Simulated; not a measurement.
# Zn2Fe4O8, PBE: a self-consistent calculation at fixed positions

Program: an electronic-structure code (development build), plane waves with its own PAW datasets. The cell is strained, with displaced atoms. It was generated, and needn't be a real material.

## Input

Lengths are in Å, energies in eV and positions fractional. Keys for the starting density, mixing and convergence are left out.

```yaml
crystal:
  lattice:
    - [-0.025134, 4.141047, 4.178871]
    - [4.171261, -0.106166, 4.259903]
    - [4.215291, 4.266108, -0.150196]
  atoms:
    - { symbol: Zn, position: [0.11239, 0.118849, 0.171201] }
    - { symbol: Zn, position: [0.888528, 0.820191, 0.894677] }
    - { symbol: Fe, position: [0.456763, 0.464595, 0.571523] }
    - { symbol: Fe, position: [0.917797, 0.531261, 0.549277] }
    - { symbol: Fe, position: [0.485176, 0.510777, 0.038492] }
    - { symbol: Fe, position: [0.513066, 0.025624, 0.465787] }
    - { symbol: O, position: [0.264334, 0.262292, 0.243491] }
    - { symbol: O, position: [0.331673, 0.733365, 0.733432] }
    - { symbol: O, position: [0.260828, 0.275051, 0.738448] }
    - { symbol: O, position: [0.726174, 0.268299, 0.707195] }
    - { symbol: O, position: [0.69981, 0.239938, 0.295792] }
    - { symbol: O, position: [0.682481, 0.790702, 0.721865] }
    - { symbol: O, position: [0.218561, 0.758087, 0.246803] }
    - { symbol: O, position: [0.706902, 0.725986, 0.324809] }
kpoints:
  mp_grid: { grid: [4, 4, 4], shift: [0.5, 0.5, 0.0] }
magnetization:
  spin_polarized: false
scf:
  occupations: { method: fermi_dirac }
  lower_state_search: "off"
hamiltonian:
  pseudopotentials: { kind: paw }
  xc: pbe
basis:
  ecutwfc: 420
```

## Result

- Free energy: -29091.5329 eV per cell, -2077.9666 eV per atom (its zero depends on the PAW datasets)
- Energy extrapolated to zero smearing: -29091.2767 eV per cell
- Valence electrons: 136
- k-points at the start of the run: 32
- Spin: not polarised

Electrons near each atom are the smooth valence density's integral over a sphere (radii in Å: Zn 1.40, Fe 1.40, O 0.95). The spheres may overlap, only waves up to 11 Å⁻¹ are summed, and the values aren't ionic charges.

| Atom | Electrons |
|---|---|
| Zn 1 | 12.19 |
| Zn 2 | 11.09 |
| Fe 3 | 17.22 |
| Fe 4 | 16.20 |
| Fe 5 | 15.90 |
| Fe 6 | 16.93 |
| O 7 | 5.67 |
| O 8 | 5.62 |
| O 9 | 5.71 |
| O 10 | 5.64 |
| O 11 | 5.73 |
| O 12 | 5.71 |
| O 13 | 5.63 |
| O 14 | 5.65 |

Long-wave Fourier components of the smooth valence density, as the integral over the cell of the density times exp(-iG·r), in electrons:

| h k l | d, Å | Re | Im |
|---|---|---|---|
| 0 0 1 | 5.030 | -19.8 | 1.65 |
| 0 1 0 | 4.961 | -16.6 | 0.54 |
| 1 0 0 | 4.840 | -21.7 | 2.62 |
| 1 1 1 | 4.802 | 14.1 | -3.52 |
| 1 1 0 | 4.289 | -1.97 | 5.18 |
| 1 0 1 | 4.252 | 0.88 | -10.3 |
| 0 1 1 | 4.205 | -5.91 | -6.73 |
| 0 1 -1 | 3.105 | 14.5 | 16.9 |
| 1 0 -1 | 3.027 | 19.7 | -6.25 |
| 1 1 2 | 2.996 | -17.5 | -6.82 |
| 1 -1 0 | 2.984 | 18.8 | -6.25 |
| 1 2 1 | 2.979 | -15.4 | 5.32 |
| 2 1 1 | 2.941 | -20.5 | 9.27 |
| 1 1 -1 | 2.632 | 29.8 | 1.29 |

This state isn't known to be the ground state. Spin polarisation was switched off, and a magnetic state may lie much lower.
